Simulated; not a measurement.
# Gd3Ag3Ge3, PBE: a self-consistent calculation at fixed positions

Program: an electronic-structure code (development build), plane waves with its own PAW datasets. The cell is strained, with displaced atoms. It was generated, and needn't be a real material.

## Input

Lengths are in Å, energies in eV and positions fractional. Keys for the starting density, mixing and convergence are left out.

```yaml
crystal:
  lattice:
    - [7.09617, 0.004555, 0.053419]
    - [-3.54414, 6.230262, -0.019051]
    - [0.031566, 0.005225, 4.189064]
  atoms:
    - { symbol: Gd, position: [0.397083, 0.990539, 0.056637] }
    - { symbol: Gd, position: [0.587954, 0.578549, 0.062372] }
    - { symbol: Gd, position: [0.025279, 0.371098, 0.958518] }
    - { symbol: Ag, position: [0.7268, 0.954059, 0.509666] }
    - { symbol: Ag, position: [0.25532, 0.231826, 0.473489] }
    - { symbol: Ag, position: [0.023949, 0.75062, 0.502153] }
    - { symbol: Ge, position: [0.681832, 0.322861, 0.5066] }
    - { symbol: Ge, position: [0.334406, 0.661938, 0.490267] }
    - { symbol: Ge, position: [0.996206, 0.978586, 0.993607] }
kpoints:
  mp_grid: { grid: [3, 3, 4], shift: [0.0, 0.5, 0.0] }
magnetization:
  spin_polarized: false
scf:
  occupations: { method: fermi_dirac }
  lower_state_search: "off"
hamiltonian:
  pseudopotentials: { kind: paw }
  xc: pbe
basis:
  ecutwfc: 420
```

## Result

- Free energy: -63636.4379 eV per cell, -7070.7153 eV per atom (its zero depends on the PAW datasets)
- Energy extrapolated to zero smearing: -63635.1776 eV per cell
- Valence electrons: 153
- k-points at the start of the run: 19
- Spin: not polarised

Electrons near each atom are the smooth valence density's integral over a sphere (radii in Å: Gd 1.40, Ag 1.40, Ge 1.40). The spheres may overlap, only waves up to 11 Å⁻¹ are summed, and the values aren't ionic charges.

| Atom | Electrons |
|---|---|
| Gd 1 | 15.93 |
| Gd 2 | 15.92 |
| Gd 3 | 15.92 |
| Ag 4 | 18.18 |
| Ag 5 | 18.17 |
| Ag 6 | 18.19 |
| Ge 7 | 12.99 |
| Ge 8 | 13.20 |
| Ge 9 | 13.12 |

Long-wave Fourier components of the smooth valence density, as its integral over the cell times exp(-iG·r), in electrons:

| h k l | d, Å | Re | Im |
|---|---|---|---|
| 0 1 0 | 6.232 | 9.83 | 3.14 |
| 1 0 0 | 6.170 | 4.57 | -5.49 |
| 1 -1 0 | 6.163 | 9.26 | 0.74 |
| 0 0 1 | 4.189 | -19.3 | -7.48 |
| 1 1 0 | 3.587 | 1.35 | 1.66 |
| 1 -2 0 | 3.584 | 3.17 | -0.14 |
| 2 -1 0 | 3.548 | -0.17 | -2.39 |
| 1 0 1 | 3.489 | -1.63 | 9.98 |
| 1 -1 1 | 3.484 | -1.37 | -2.20 |
| 0 1 1 | 3.481 | 2.03 | -5.90 |
| 0 1 -1 | 3.473 | -3.50 | -3.64 |
| 1 -1 -1 | 3.445 | 8.79 | 6.87 |
| 1 0 -1 | 3.443 | 5.81 | -11.8 |
| 0 2 0 | 3.116 | 0.45 | 8.90 |

This state isn't known to be the ground state.
